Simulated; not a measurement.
# SrGeO3, a composed functional: a self-consistent calculation at fixed positions

Program: an electronic-structure code (development build), plane waves with its own PAW datasets. The cell matches entry 1551295 of the Crystallography Open Database, at 0.978 times its volume per atom.

## Input

Lengths are in Å, energies in eV and positions fractional. Keys for the starting density, mixing and convergence are left out.

```yaml
crystal:
  lattice:
    - [3.763629, 0.0, 0.0]
    - [0.0, 3.763629, 0.0]
    - [0.0, 0.0, 3.763629]
  atoms:
    - { symbol: Sr, position: [0.0, 0.0, 0.0] }
    - { symbol: Ge, position: [0.5, 0.5, 0.5] }
    - { symbol: O, position: [0.0, 0.5, 0.5] }
    - { symbol: O, position: [0.5, 0.0, 0.5] }
    - { symbol: O, position: [0.5, 0.5, 0.0] }
kpoints:
  mp_grid: { grid: [5, 5, 5], shift: [0.0, 0.0, 0.0] }
magnetization:
  spin_polarized: false
scf:
  occupations: { method: fermi_dirac }
  lower_state_search: "off"
hamiltonian:
  pseudopotentials: { kind: paw }
  xc: { exchange: { rpw86: 0.75, pbe: 0.25 }, correlation: pbe }
basis:
  ecutwfc: 420
```

## Result

- Free energy: -9609.1175 eV per cell, -1921.8235 eV per atom (its zero depends on the PAW datasets)
- Energy extrapolated to zero smearing: -9609.1167 eV per cell
- Valence electrons: 42
- k-points at the start of the run: 10
- Spin: not polarised

Electrons near each atom are the smooth valence density's integral over a sphere (radii in Å: Sr 1.40, Ge 1.40, O 0.95). The spheres may overlap, only waves up to 11 Å⁻¹ are summed, and the values aren't ionic charges.

| Atom | Electrons |
|---|---|
| Sr 1 | 8.16 |
| Ge 2 | 14.61 |
| O 3 | 5.82 |
| O 4 | 5.82 |
| O 5 | 5.82 |

Long-wave Fourier components of the smooth valence density, as its integral over the cell times exp(-iG·r), in electrons:

| h k l | d, Å | Re | Im |
|---|---|---|---|
| 0 0 1 | 3.764 | -9.71 | 0.00 |
| 0 1 0 | 3.764 | -9.71 | 0.00 |
| 1 0 0 | 3.764 | -9.71 | 0.00 |
| 0 1 1 | 2.661 | 8.62 | 0.00 |
| 0 1 -1 | 2.661 | 8.62 | 0.00 |
| 1 0 1 | 2.661 | 8.62 | 0.00 |
| 1 0 -1 | 2.661 | 8.62 | 0.00 |
| 1 1 0 | 2.661 | 8.62 | 0.00 |
| 1 -1 0 | 2.661 | 8.62 | 0.00 |
| 1 1 1 | 2.173 | 5.28 | 0.00 |
| 1 1 -1 | 2.173 | 5.28 | 0.00 |
| 1 -1 1 | 2.173 | 5.28 | 0.00 |
| 1 -1 -1 | 2.173 | 5.28 | 0.00 |
| 0 0 2 | 1.882 | 17.4 | 0.00 |

This state isn't known to be the ground state.
